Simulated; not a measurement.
# Ba2Cl2Si2F8, r2SCAN: a self-consistent calculation at fixed positions

Program: an electronic-structure code (development build), plane waves with its own PAW datasets. The cell is a known structure type with other elements put in, at an estimated volume. It was generated, and needn't be a real material.

## Input

Lengths are in Å, energies in eV and positions fractional. Keys for the starting density, mixing and convergence are left out.

```yaml
crystal:
  lattice:
    - [5.449927, 0.0, 0.0]
    - [0.0, 9.747947, 0.0]
    - [0.0, 0.0, 4.934957]
  atoms:
    - { symbol: Ba, position: [0.0, 0.70204, 0.9777] }
    - { symbol: Ba, position: [0.5, 0.29796, 0.4777] }
    - { symbol: Cl, position: [0.5, 0.51853, 0.9849] }
    - { symbol: Cl, position: [0.0, 0.48147, 0.4849] }
    - { symbol: Si, position: [0.5, 0.8673, 0.403] }
    - { symbol: Si, position: [0.0, 0.1327, 0.903] }
    - { symbol: F, position: [0.5, 0.8561, 0.1041] }
    - { symbol: F, position: [0.0, 0.1439, 0.6041] }
    - { symbol: F, position: [0.2811, 0.7988, 0.468] }
    - { symbol: F, position: [0.2189, 0.2012, 0.968] }
    - { symbol: F, position: [0.7189, 0.7988, 0.468] }
    - { symbol: F, position: [0.7811, 0.2012, 0.968] }
    - { symbol: F, position: [0.5, 0.0085, 0.477] }
    - { symbol: F, position: [0.0, 0.9915, 0.977] }
kpoints:
  mp_grid: { grid: [4, 2, 4], shift: [0.5, 0.0, 0.0] }
magnetization:
  spin_polarized: false
scf:
  occupations: { method: cold, width: 0.0193 }
  lower_state_search: "off"
hamiltonian:
  pseudopotentials: { kind: paw }
  xc: r2scan
basis:
  ecutwfc: 500
```

## Result

- Free energy: -21863.5931 eV per cell, -1561.6852 eV per atom (its zero depends on the PAW datasets)
- Energy extrapolated to zero smearing: -21863.5929 eV per cell
- Valence electrons: 98
- k-points at the start of the run: 12
- Spin: not polarised

Electrons near each atom are the smooth valence density's integral over a sphere (radii in Å: Ba 1.40, Cl 1.28, Si 1.40, F 0.96). The spheres may overlap, only waves up to 11 Å⁻¹ are summed, and the values aren't ionic charges.

| Atom | Electrons |
|---|---|
| Ba 1 | 7.31 |
| Ba 2 | 7.31 |
| Cl 3 | 6.23 |
| Cl 4 | 6.23 |
| Si 5 | 12.86 |
| Si 6 | 12.86 |
| F 7 | 6.94 |
| F 8 | 6.94 |
| F 9 | 6.98 |
| F 10 | 6.98 |
| F 11 | 6.98 |
| F 12 | 6.98 |
| F 13 | 6.96 |
| F 14 | 6.96 |

Long-wave Fourier components of the smooth valence density, as its integral over the cell times exp(-iG·r), in electrons:

| h k l | d, Å | Re | Im |
|---|---|---|---|
| 0 1 0 | 9.748 | 16.6 | 0.00 |
| 0 2 0 | 4.874 | -10.9 | 0.00 |
| 1 1 0 | 4.757 | 0.00 | -6.92 |
| 1 -1 0 | 4.757 | 0.00 | 6.92 |
| 0 1 1 | 4.403 | 10.6 | -5.22 |
| 0 1 -1 | 4.403 | -10.6 | -5.22 |
| 1 0 1 | 3.658 | 9.27 | 11.9 |
| 1 0 -1 | 3.658 | 9.27 | -11.9 |
| 1 2 0 | 3.633 | 0.00 | -18.9 |
| 1 -2 0 | 3.633 | 0.00 | 18.9 |
| 0 2 1 | 3.468 | 11.7 | -11.7 |
| 0 2 -1 | 3.468 | -11.7 | -11.7 |
| 1 1 1 | 3.425 | 14.2 | 7.70 |
| 1 1 -1 | 3.425 | 14.2 | -7.70 |

This state isn't known to be the ground state.
